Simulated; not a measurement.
# Mo2F4, PBE with spin-orbit coupling: a self-consistent calculation at fixed positions

Program: an electronic-structure code (development build), plane waves with its own PAW datasets. The cell is a known structure type with other elements put in, at an estimated volume. It was generated, and needn't be a real material.

## Input

Lengths are in Å, energies in eV and positions fractional. Keys for the starting density, mixing and convergence are left out.

```yaml
crystal:
  lattice:
    - [4.831286, 0.0, 0.0]
    - [0.0, 4.831286, 0.0]
    - [0.0, 0.0, 3.21805]
  atoms:
    - { symbol: Mo, position: [0.0, 0.0, 0.0] }
    - { symbol: Mo, position: [0.5, 0.5, 0.5] }
    - { symbol: F, position: [0.3024, 0.3024, 0.0] }
    - { symbol: F, position: [0.1976, 0.8024, 0.5] }
    - { symbol: F, position: [0.6976, 0.6976, 0.0] }
    - { symbol: F, position: [0.8024, 0.1976, 0.5] }
kpoints:
  mp_grid: { grid: [4, 4, 6], shift: [0.0, 0.0, 0.0] }
magnetization:
  noncollinear: true
  spin_orbit: true
scf:
  occupations: { method: fermi_dirac, width: 0.0139 }
hamiltonian:
  pseudopotentials: { kind: paw_fr }
  xc: pbe
basis:
  ecutwfc: 420
```

## Result

- Free energy: -13142.6149 eV per cell, -2190.4358 eV per atom (its zero depends on the PAW datasets)
- Energy extrapolated to zero smearing: -13142.6107 eV per cell
- Valence electrons: 56
- k-points at the start of the run: 24
- Spin: spinor wavefunctions, with every site's spin moment under 0.01 μB

Electrons near each atom are the smooth valence density's integral over a sphere (radii in Å: Mo 1.40, F 0.96). The spheres may overlap, only waves up to 11 Å⁻¹ are summed, and the values aren't ionic charges.

| Atom | Electrons |
|---|---|
| Mo 1 | 12.88 |
| Mo 2 | 12.88 |
| F 3 | 6.78 |
| F 4 | 6.78 |
| F 5 | 6.78 |
| F 6 | 6.78 |

Long-wave Fourier components of the smooth valence density, as its integral over the cell times exp(-iG·r), in electrons:

| h k l | d, Å | Re | Im |
|---|---|---|---|
| 1 1 0 | 3.416 | 19.8 | 0.00 |
| 1 -1 0 | 3.416 | 19.8 | 0.00 |
| 0 1 1 | 2.678 | 7.21 | 0.00 |
| 0 1 -1 | 2.678 | 7.21 | 0.00 |
| 1 0 1 | 2.678 | 7.21 | 0.00 |
| 1 0 -1 | 2.678 | 7.21 | 0.00 |
| 0 2 0 | 2.416 | -2.83 | 0.00 |
| 2 0 0 | 2.416 | -2.83 | 0.00 |
| 1 1 1 | 2.342 | -16.4 | 0.00 |
| 1 1 -1 | 2.342 | -16.4 | 0.00 |
| 1 -1 1 | 2.342 | 16.4 | 0.00 |
| 1 -1 -1 | 2.342 | 16.4 | 0.00 |
| 1 2 0 | 2.161 | 9.91 | 0.00 |
| 1 -2 0 | 2.161 | -9.91 | 0.00 |

A later search on this cell and these settings reached a state 119 meV per atom lower, so the state above isn't the ground state.
